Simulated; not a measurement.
# Ba4Mg8, a composed functional: a self-consistent calculation at fixed positions

Program: an electronic-structure code (development build), plane waves with its own PAW datasets. The cell matches entry 4311321 of the Crystallography Open Database, at 1.016 times its volume per atom.

## Input

Lengths are in Å, energies in eV and positions fractional. Keys for the starting density, mixing and convergence are left out.

```yaml
crystal:
  lattice:
    - [6.70636139, 0.0, 0.0]
    - [-3.3531807, 5.80787648, 0.0]
    - [0.0, 0.0, 10.65995645]
  atoms:
    - { symbol: Ba, position: [0.3333, 0.6667, 0.0572] }
    - { symbol: Ba, position: [0.6666, 0.3333, 0.5572] }
    - { symbol: Ba, position: [0.3333, 0.6667, 0.4428] }
    - { symbol: Ba, position: [0.6667, 0.3334, 0.9428] }
    - { symbol: Mg, position: [0.0, 0.0, 0.0] }
    - { symbol: Mg, position: [0.0, 0.0, 0.5] }
    - { symbol: Mg, position: [0.8376, 0.6752, 0.25] }
    - { symbol: Mg, position: [0.1624, 0.8376, 0.75] }
    - { symbol: Mg, position: [0.3248, 0.1624, 0.25] }
    - { symbol: Mg, position: [0.1624, 0.3248, 0.75] }
    - { symbol: Mg, position: [0.8376, 0.1624, 0.25] }
    - { symbol: Mg, position: [0.6752, 0.8376, 0.75] }
kpoints:
  mp_grid: { grid: [3, 3, 2], shift: [0.0, 0.0, 0.0] }
magnetization:
  spin_polarized: false
scf:
  occupations: { method: fermi_dirac }
  lower_state_search: "off"
hamiltonian:
  pseudopotentials: { kind: paw }
  xc: { exchange: rpbe, correlation: pbe }
basis:
  ecutwfc: 420
```

## Result

- Free energy: -39250.9597 eV per cell, -3270.9133 eV per atom (its zero depends on the PAW datasets)
- Energy extrapolated to zero smearing: -39250.7665 eV per cell
- Valence electrons: 120
- k-points at the start of the run: 8
- Spin: not polarised

Electrons near each atom are the smooth valence density's integral over a sphere (radii in Å: Ba 1.40, Mg 1.40). The spheres may overlap, only waves up to 11 Å⁻¹ are summed, and the values aren't ionic charges.

| Atom | Electrons |
|---|---|
| Ba 1 | 7.36 |
| Ba 2 | 7.36 |
| Ba 3 | 7.36 |
| Ba 4 | 7.36 |
| Mg 5 | 8.80 |
| Mg 6 | 8.80 |
| Mg 7 | 8.79 |
| Mg 8 | 8.79 |
| Mg 9 | 8.79 |
| Mg 10 | 8.79 |
| Mg 11 | 8.79 |
| Mg 12 | 8.79 |

Long-wave Fourier components of the smooth valence density, as its integral over the cell times exp(-iG·r), in electrons:

| h k l | d, Å | Re | Im |
|---|---|---|---|
| 1 -1 0 | 5.808 | 14.1 | 0.00 |
| 0 1 0 | 5.808 | 14.1 | 0.00 |
| 1 0 0 | 5.808 | 14.1 | 0.00 |
| 0 0 2 | 5.330 | -14.5 | 0.00 |
| 1 -1 1 | 5.100 | -6.05 | 0.00 |
| 1 -1 -1 | 5.100 | 6.05 | 0.00 |
| 0 1 1 | 5.100 | -6.06 | 0.00 |
| 0 1 -1 | 5.100 | 6.05 | 0.00 |
| 1 0 1 | 5.100 | 6.06 | 0.00 |
| 1 0 -1 | 5.100 | -6.05 | 0.00 |
| 1 -1 2 | 3.927 | -1.07 | 0.00 |
| 1 -1 -2 | 3.927 | -1.07 | 0.00 |
| 0 1 2 | 3.927 | -1.07 | 0.00 |
| 0 1 -2 | 3.927 | -1.07 | 0.00 |

This state isn't known to be the ground state.
